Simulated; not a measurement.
# V2O2Cl2, HSE06: a self-consistent calculation at fixed positions

Program: an electronic-structure code (development build), plane waves with its own PAW datasets. The cell is a known structure type with other elements put in, then strained and with its atoms displaced. It was generated, and needn't be a real material.

## Input

Lengths are in Å, energies in eV and positions fractional. Keys for the starting density, mixing and convergence are left out.

```yaml
crystal:
  lattice:
    - [3.553202, -0.008216, -0.00097]
    - [-0.007357, 3.184225, -0.003236]
    - [-0.002164, -0.008067, 7.903188]
  atoms:
    - { symbol: V, position: [0.269451, 0.169883, 0.104777], spin: 2.0 }
    - { symbol: V, position: [0.789412, 0.740704, 0.892075], spin: -2.0 }
    - { symbol: O, position: [0.21704, 0.717986, 0.977029] }
    - { symbol: O, position: [0.760337, 0.243805, 0.067701] }
    - { symbol: Cl, position: [0.242226, 0.795083, 0.353307] }
    - { symbol: Cl, position: [0.78675, 0.234035, 0.667956] }
kpoints:
  mp_grid: { grid: [3, 3, 1], shift: [0, 0, 0] }
magnetization:
  spin_polarized: true
scf:
  occupations: { method: cold, width: 0.0118 }
hamiltonian:
  pseudopotentials: { kind: paw }
  xc: hse06
basis:
  ecutwfc: 420
```

## Result

The hybrid ran on the mesh above. Its free energy and density were then corrected to a 5×6×3 mesh, by adding the change that a PBE run showed between the two meshes.

- Free energy: -9122.7095 eV per cell, -1520.4516 eV per atom (its zero depends on the PAW datasets)
- Valence electrons: 52
- k-points at the start of the run: 5
- Spin: collinear
- Total spin moment of the cell: about 0.1 μB

Electrons near each atom are the smooth valence density's integral over a sphere (radii in Å: V 1.40, O 0.95, Cl 1.28). The spheres may overlap, only waves up to 11 Å⁻¹ are summed, and the values aren't ionic charges. The spin moments are the program's own, from other spheres that don't overlap.

| Atom | Electrons | Spin moment, μB |
|---|---|---|
| V 1 | 13.73 | 1.30 |
| V 2 | 13.18 | -1.23 |
| O 3 | 6.08 | 0.02 |
| O 4 | 5.94 | 0.00 |
| Cl 5 | 6.27 | 0.00 |
| Cl 6 | 6.28 | 0.00 |

Long-wave Fourier components of the smooth valence density, as its integral over the cell times exp(-iG·r), in electrons:

| h k l | d, Å | Re | Im |
|---|---|---|---|
| 0 0 1 | 7.903 | 22.6 | -1.00 |
| 0 0 2 | 3.952 | 9.03 | -1.72 |
| 1 0 0 | 3.553 | 3.67 | -0.23 |
| 1 0 -1 | 3.241 | 15.9 | -2.66 |
| 1 0 1 | 3.240 | -12.8 | 2.62 |
| 0 1 0 | 3.184 | 4.38 | 0.78 |
| 0 1 -1 | 2.956 | 7.52 | 4.01 |
| 0 1 1 | 2.951 | -4.92 | -2.77 |
| 1 0 -2 | 2.643 | 5.86 | -4.54 |
| 1 0 2 | 2.641 | -4.34 | 0.15 |
| 0 0 3 | 2.634 | 4.28 | -3.57 |
| 0 1 -2 | 2.482 | 21.3 | 5.31 |
| 0 1 2 | 2.477 | -21.5 | -1.90 |
| 1 -1 0 | 2.377 | 0.25 | -5.81 |

This state isn't known to be the ground state. A hybrid can settle in a wrong state on a partly filled d or f shell, so these values are doubtful.
